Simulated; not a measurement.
# O4Zr2, a composed functional: a self-consistent calculation at fixed positions

Program: an electronic-structure code (development build), plane waves with its own PAW datasets. The cell is strained, with displaced atoms. It was generated, and needn't be a real material.

## Input

Lengths are in Å, energies in eV and positions fractional. Keys for the starting density, mixing and convergence are left out.

```yaml
crystal:
  lattice:
    - [3.63241667, 0.00685495, -0.02699394]
    - [0.00685495, 3.56279095, 0.03910986]
    - [-0.03894547, 0.05642571, 5.05716813]
  atoms:
    - { symbol: O, position: [0.00308236, 0.49572657, 0.04895515] }
    - { symbol: O, position: [0.99896039, 0.49282439, 0.54893745] }
    - { symbol: O, position: [0.49281585, 0.00759051, 0.44992936] }
    - { symbol: O, position: [0.49623876, 0.0004836, 0.94845937] }
    - { symbol: Zr, position: [0.00500737, 0.00956774, 0.99854509] }
    - { symbol: Zr, position: [0.50525732, 0.49579917, 0.49793416] }
kpoints:
  mp_grid: { grid: [3, 3, 2], shift: [0, 0, 0] }
magnetization:
  spin_polarized: false
scf:
  occupations: { method: fermi_dirac }
hamiltonian:
  pseudopotentials: { kind: paw }
  xc:
    exchange: pbe
    correlation: pbe
    exx: { coeff: 0.324, omega: 0.176 }
basis:
  ecutwfc: 420
```

## Result

The hybrid ran on the mesh above. Its free energy and density were then corrected to a 5×5×4 mesh, by adding the change that a PBE run showed between the two meshes.

- Free energy: -10644.0867 eV per cell, -1774.0145 eV per atom (its zero depends on the PAW datasets)
- Valence electrons: 48
- k-points at the start of the run: 10
- Spin: not polarised

Electrons near each atom are the smooth valence density's integral over a sphere (radii in Å: O 0.95, Zr 1.40). The spheres may overlap, only waves up to 11 Å⁻¹ are summed, and the values aren't ionic charges.

| Atom | Electrons |
|---|---|
| O 1 | 6.10 |
| O 2 | 6.05 |
| O 3 | 6.10 |
| O 4 | 6.05 |
| Zr 5 | 11.88 |
| Zr 6 | 11.88 |

Long-wave Fourier components of the smooth valence density, as its integral over the cell times exp(-iG·r), in electrons:

| h k l | d, Å | Re | Im |
|---|---|---|---|
| 0 0 1 | 5.056 | -0.02 | 0.03 |
| 1 0 0 | 3.632 | 0.01 | -0.41 |
| 0 1 0 | 3.562 | -0.01 | -1.24 |
| 1 0 -1 | 2.971 | 11.7 | -0.49 |
| 0 1 1 | 2.943 | 11.5 | 0.25 |
| 1 0 1 | 2.929 | 11.4 | -0.31 |
| 0 1 -1 | 2.882 | 11.3 | -0.09 |
| 1 1 0 | 2.548 | -6.89 | -0.79 |
| 1 -1 0 | 2.538 | -6.86 | -0.29 |
| 0 0 2 | 2.528 | 23.2 | 0.38 |
| 1 -1 -1 | 2.293 | 0.07 | 0.66 |
| 1 1 1 | 2.280 | 0.07 | -0.30 |
| 1 1 -1 | 2.271 | -0.09 | -0.24 |
| 1 -1 1 | 2.245 | -0.06 | 0.57 |

This state isn't known to be the ground state.
